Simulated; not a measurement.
# Si8Re4, PBE: a self-consistent calculation at fixed positions

Program: an electronic-structure code (development build), plane waves with its own PAW datasets. The cell is strained, with displaced atoms. It was generated, and needn't be a real material.

## Input

Lengths are in Å, energies in eV and positions fractional. Keys for the starting density, mixing and convergence are left out.

```yaml
crystal:
  lattice:
    - [-1.496315, 4.692016, 3.893997]
    - [6.302086, 0.08924, 0.019451]
    - [1.586011, 1.545142, -3.834275]
  atoms:
    - { symbol: Si, position: [0.165632, 0.17126, 0.483369] }
    - { symbol: Si, position: [0.170347, 0.664053, 0.496802] }
    - { symbol: Si, position: [0.669009, 0.164037, 0.995435] }
    - { symbol: Si, position: [0.676316, 0.682337, 0.987637] }
    - { symbol: Si, position: [0.337084, 0.332046, 0.017059] }
    - { symbol: Si, position: [0.323453, 0.841755, 0.996658] }
    - { symbol: Si, position: [0.827023, 0.325603, 0.504359] }
    - { symbol: Si, position: [0.832502, 0.827202, 0.49816] }
    - { symbol: Re, position: [0.006096, 0.999513, 0.012087] }
    - { symbol: Re, position: [0.00028, 0.498595, 0.989166] }
    - { symbol: Re, position: [0.501937, 0.999456, 0.488777] }
    - { symbol: Re, position: [0.508863, 0.51411, 0.497547] }
kpoints:
  mp_grid: { grid: [3, 3, 5], shift: [0.0, 0.5, 0.5] }
magnetization:
  spin_polarized: false
scf:
  occupations: { method: fermi_dirac }
  lower_state_search: "off"
hamiltonian:
  pseudopotentials: { kind: paw }
  xc: pbe
basis:
  ecutwfc: 420
```

## Result

- Free energy: -48560.1396 eV per cell, -4046.6783 eV per atom (its zero depends on the PAW datasets)
- Energy extrapolated to zero smearing: -48560.0474 eV per cell
- Valence electrons: 92
- k-points at the start of the run: 23
- Spin: not polarised

Electrons near each atom are the smooth valence density's integral over a sphere (radii in Å: Si 1.40, Re 1.40). The spheres may overlap, only waves up to 11 Å⁻¹ are summed, and the values aren't ionic charges.

| Atom | Electrons |
|---|---|
| Si 1 | 4.05 |
| Si 2 | 4.06 |
| Si 3 | 4.05 |
| Si 4 | 4.08 |
| Si 5 | 4.05 |
| Si 6 | 4.09 |
| Si 7 | 4.04 |
| Si 8 | 4.15 |
| Re 9 | 14.19 |
| Re 10 | 14.13 |
| Re 11 | 14.18 |
| Re 12 | 14.11 |

Long-wave Fourier components of the smooth valence density, as the integral over the cell of the density times exp(-iG·r), in electrons:

| h k l | d, Å | Re | Im |
|---|---|---|---|
| 0 1 0 | 5.844 | 0.40 | 1.09 |
| 1 0 0 | 5.818 | 0.14 | 0.45 |
| 1 -1 0 | 4.370 | 0.00 | 0.14 |
| 1 -1 -1 | 3.970 | 0.00 | 0.26 |
| 0 0 1 | 3.929 | -0.03 | -1.17 |
| 1 1 0 | 3.914 | -0.28 | -1.61 |
| 0 1 1 | 3.854 | -0.01 | -3.04 |
| 1 0 -1 | 3.853 | 34.5 | -1.82 |
| 0 2 0 | 2.922 | 27.9 | -1.13 |
| 1 -2 -1 | 2.910 | 27.8 | -0.31 |
| 2 0 0 | 2.909 | 27.7 | -1.75 |
| 2 -1 -1 | 2.904 | -0.11 | 1.21 |
| 0 1 -1 | 2.877 | 0.35 | 0.89 |
| 1 0 1 | 2.871 | 27.5 | -0.31 |

This state isn't known to be the ground state.
